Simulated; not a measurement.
# Al4N4Ce4, r2SCAN: a self-consistent calculation at fixed positions

Program: an electronic-structure code (development build), plane waves with its own PAW datasets. The cell is a known structure type with other elements put in, at an estimated volume. It was generated, and needn't be a real material.

## Input

Lengths are in Å, energies in eV and positions fractional. Keys for the starting density, mixing and convergence are left out.

```yaml
crystal:
  lattice:
    - [7.017892, 0.0, 0.0]
    - [0.0, 4.354892, 0.0]
    - [0.0, 0.0, 7.57796]
  atoms:
    - { symbol: Al, position: [0.1452, 0.25, 0.0688] }
    - { symbol: Al, position: [0.3548, 0.75, 0.5688] }
    - { symbol: Al, position: [0.6452, 0.25, 0.4312] }
    - { symbol: Al, position: [0.8548, 0.75, 0.9312] }
    - { symbol: "N", position: [0.2848, 0.25, 0.3889] }
    - { symbol: "N", position: [0.2152, 0.75, 0.8889] }
    - { symbol: "N", position: [0.7848, 0.25, 0.1111] }
    - { symbol: "N", position: [0.7152, 0.75, 0.6111] }
    - { symbol: Ce, position: [0.0287, 0.25, 0.6819] }
    - { symbol: Ce, position: [0.4713, 0.75, 0.1819] }
    - { symbol: Ce, position: [0.5287, 0.25, 0.8181] }
    - { symbol: Ce, position: [0.9713, 0.75, 0.3181] }
kpoints:
  mp_grid: { grid: [3, 4, 3], shift: [0.0, 0.0, 0.0] }
magnetization:
  spin_polarized: false
scf:
  occupations: { method: fermi_dirac }
  lower_state_search: standard
hamiltonian:
  pseudopotentials: { kind: paw }
  xc: r2scan
basis:
  ecutwfc: 500
```

## Result

- Free energy: -30055.4339 eV per cell, -2504.6195 eV per atom (its zero depends on the PAW datasets)
- Energy extrapolated to zero smearing: -30054.9733 eV per cell
- Valence electrons: 80
- k-points at the start of the run: 12
- Spin: not polarised

Electrons near each atom are the smooth valence density's integral over a sphere (radii in Å: Al 1.40, N 1.02, Ce 1.40). The spheres may overlap, only waves up to 11 Å⁻¹ are summed, and the values aren't ionic charges.

| Atom | Electrons |
|---|---|
| Al 1 | 1.90 |
| Al 2 | 1.90 |
| Al 3 | 1.90 |
| Al 4 | 1.90 |
| N 5 | 4.46 |
| N 6 | 4.46 |
| N 7 | 4.46 |
| N 8 | 4.46 |
| Ce 9 | 9.33 |
| Ce 10 | 9.33 |
| Ce 11 | 9.33 |
| Ce 12 | 9.33 |

Long-wave Fourier components of the smooth valence density, as its integral over the cell times exp(-iG·r), in electrons:

| h k l | d, Å | Re | Im |
|---|---|---|---|
| 1 0 1 | 5.149 | -6.88 | 0.00 |
| 1 0 -1 | 5.149 | -6.88 | 0.00 |
| 0 0 2 | 3.789 | -11.1 | 0.00 |
| 0 1 1 | 3.776 | 10.9 | 0.00 |
| 0 1 -1 | 3.776 | -10.9 | 0.00 |
| 2 0 0 | 3.509 | 6.68 | 0.00 |
| 1 0 2 | 3.334 | 9.46 | 0.00 |
| 1 0 -2 | 3.334 | -9.46 | 0.00 |
| 1 1 1 | 3.325 | 10.5 | 0.00 |
| 1 1 -1 | 3.325 | 10.5 | 0.00 |
| 1 -1 1 | 3.325 | -10.5 | 0.00 |
| 1 -1 -1 | 3.325 | -10.5 | 0.00 |
| 2 0 1 | 3.184 | 9.36 | 0.00 |
| 2 0 -1 | 3.184 | -9.36 | 0.00 |

This state isn't known to be the ground state.
